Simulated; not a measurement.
# Mg2In2Ni10, a composed functional: a self-consistent calculation at fixed positions

Program: an electronic-structure code (development build), plane waves with its own PAW datasets. The cell is a known structure type with other elements put in, then strained and with its atoms displaced. It was generated, and needn't be a real material.

## Input

Lengths are in Å, energies in eV and positions fractional. Keys for the starting density, mixing and convergence are left out.

```yaml
crystal:
  lattice:
    - [4.370851, -0.041492, -0.044289]
    - [-2.221359, 3.954409, -0.062192]
    - [-2.28712, 1.134697, 9.188121]
  atoms:
    - { symbol: Mg, position: [0.99183, 0.990832, 0.998401] }
    - { symbol: Mg, position: [0.501082, 0.500653, 0.495178] }
    - { symbol: In, position: [0.113646, 0.896436, 0.328112] }
    - { symbol: In, position: [0.88969, 0.112149, 0.668101] }
    - { symbol: Ni, position: [0.298968, 0.659712, 0.998167] }
    - { symbol: Ni, position: [0.677562, 0.334615, 0.997499] }
    - { symbol: Ni, position: [0.206026, 0.787021, 0.605695] }
    - { symbol: Ni, position: [0.798323, 0.19971, 0.399407] }
    - { symbol: Ni, position: [0.556935, 0.431755, 0.205494] }
    - { symbol: Ni, position: [0.568522, 0.920298, 0.218025] }
    - { symbol: Ni, position: [0.068161, 0.439008, 0.204886] }
    - { symbol: Ni, position: [0.421001, 0.553832, 0.798456] }
    - { symbol: Ni, position: [0.925061, 0.548411, 0.798912] }
    - { symbol: Ni, position: [0.431051, 0.041095, 0.803568] }
kpoints:
  mp_grid: { grid: [5, 5, 2], shift: [0.0, 0.0, 0.0] }
magnetization:
  spin_polarized: false
scf:
  occupations: { method: methfessel_paxton, width: 0.0285 }
  lower_state_search: "off"
hamiltonian:
  pseudopotentials: { kind: paw }
  xc: { exchange: { rpw86: 0.13, b88: 0.87 }, correlation: pbe }
basis:
  ecutwfc: 420
```

## Result

- Free energy: -73595.6952 eV per cell, -5256.8354 eV per atom (its zero depends on the PAW datasets)
- Energy extrapolated to zero smearing: -73595.6951 eV per cell
- Valence electrons: 226
- k-points at the start of the run: 26
- Spin: not polarised

Electrons near each atom are the smooth valence density's integral over a sphere (radii in Å: Mg 1.40, In 1.40, Ni 1.38). The spheres may overlap, only waves up to 11 Å⁻¹ are summed, and the values aren't ionic charges.

| Atom | Electrons |
|---|---|
| Mg 1 | 9.32 |
| Mg 2 | 9.13 |
| In 3 | 12.09 |
| In 4 | 12.05 |
| Ni 5 | 18.47 |
| Ni 6 | 18.40 |
| Ni 7 | 18.26 |
| Ni 8 | 18.36 |
| Ni 9 | 18.65 |
| Ni 10 | 18.74 |
| Ni 11 | 18.78 |
| Ni 12 | 18.75 |
| Ni 13 | 18.85 |
| Ni 14 | 18.76 |

Long-wave Fourier components of the smooth valence density, as its integral over the cell times exp(-iG·r), in electrons:

| h k l | d, Å | Re | Im |
|---|---|---|---|
| 0 0 1 | 9.186 | 24.8 | -0.29 |
| 0 0 2 | 4.593 | -33.4 | 5.98 |
| 0 1 0 | 3.915 | -21.9 | 1.18 |
| 1 -1 -1 | 3.812 | -19.8 | 1.54 |
| 0 1 1 | 3.737 | -39.1 | -0.56 |
| 1 0 0 | 3.734 | -16.2 | -1.97 |
| 1 -1 0 | 3.712 | -44.8 | 3.73 |
| 1 0 -1 | 3.689 | -34.5 | -3.03 |
| 0 1 -1 | 3.479 | -4.36 | 0.89 |
| 1 -1 -2 | 3.357 | -2.94 | -1.37 |
| 1 0 1 | 3.267 | 2.99 | -0.74 |
| 1 0 -2 | 3.180 | 19.0 | 4.22 |
| 1 -1 1 | 3.161 | 9.85 | -7.03 |
| 0 1 2 | 3.137 | 14.0 | 0.65 |

This state isn't known to be the ground state.
